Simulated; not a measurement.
# PdHgCl6Cs2, r2SCAN: a self-consistent calculation at fixed positions

Program: an electronic-structure code (development build), plane waves with its own PAW datasets. The cell is a slab in vacuum. It was generated, and needn't be a real material.

## Input

Lengths are in Å, energies in eV and positions fractional. Keys for the starting density, mixing and convergence are left out.

```yaml
crystal:
  lattice:
    - [7.693847, 0.0, 0.0]
    - [3.685982, 6.437495, 0.0]
    - [0.0, 0.0, 21.74901493]
  atoms:
    - { symbol: Pd, position: [0.79556, 0.782858, 0.53201749] }
    - { symbol: Hg, position: [0.469523, 0.479962, 0.3908223] }
    - { symbol: Cl, position: [0.380025, 0.978351, 0.6091777] }
    - { symbol: Cl, position: [0.178165, 0.608521, 0.45607524] }
    - { symbol: Cs, position: [0.420544, 0.454404, 0.60379144] }
    - { symbol: Cs, position: [0.117608, 0.14831, 0.46003424] }
    - { symbol: Cl, position: [0.931577, 0.902668, 0.58594903] }
    - { symbol: Cl, position: [0.642853, 0.088842, 0.46739917] }
    - { symbol: Cl, position: [0.650784, 0.668117, 0.46261306] }
    - { symbol: Cl, position: [0.936447, 0.48754, 0.60159844] }
kpoints:
  mp_grid: { grid: [3, 3, 1], shift: [0.0, 0.5, 0.0] }
magnetization:
  spin_polarized: false
scf:
  occupations: { method: fermi_dirac }
  lower_state_search: "off"
hamiltonian:
  pseudopotentials: { kind: paw }
  xc: r2scan
efield:
  axis: 3
  dipole_correction: true
  amplitude: 0.232
basis:
  ecutwfc: 500
```

## Result

- Free energy: -38696.6319 eV per cell, -3869.6632 eV per atom (its zero depends on the PAW datasets)
- Energy extrapolated to zero smearing: -38696.5299 eV per cell
- Valence electrons: 98
- k-points at the start of the run: 5
- Spin: not polarised

Electrons near each atom are the smooth valence density's integral over a sphere (radii in Å: Pd 1.40, Hg 1.40, Cl 1.28, Cs 1.40). The spheres may overlap, only waves up to 11 Å⁻¹ are summed, and the values aren't ionic charges.

| Atom | Electrons |
|---|---|
| Pd 1 | 17.46 |
| Hg 2 | 18.47 |
| Cl 3 | 6.06 |
| Cl 4 | 6.17 |
| Cs 5 | 6.67 |
| Cs 6 | 6.66 |
| Cl 7 | 6.42 |
| Cl 8 | 6.19 |
| Cl 9 | 6.27 |
| Cl 10 | 6.14 |

Long-wave Fourier components of the smooth valence density, as its integral over the cell times exp(-iG·r), in electrons:

| h k l | d, Å | Re | Im |
|---|---|---|---|
| 0 0 1 | 21.749 | -85.3 | 1.35 |
| 0 0 2 | 10.874 | 53.2 | -1.58 |
| 0 0 3 | 7.250 | -16.4 | 0.43 |
| 1 0 0 | 6.677 | -12.0 | 9.29 |
| 1 1 0 | 6.532 | -1.39 | 15.3 |
| 0 1 0 | 6.438 | -14.3 | 16.0 |
| 1 0 1 | 6.383 | 4.05 | 0.81 |
| 1 0 -1 | 6.383 | 11.5 | -22.0 |
| 1 1 1 | 6.255 | 5.41 | -27.9 |
| 1 1 -1 | 6.255 | 3.12 | 0.45 |
| 0 1 1 | 6.173 | 4.74 | -5.14 |
| 0 1 -1 | 6.173 | 14.9 | -26.5 |
| 1 0 2 | 5.690 | 9.53 | -4.50 |
| 1 0 -2 | 5.690 | -4.95 | 31.6 |

This state isn't known to be the ground state.
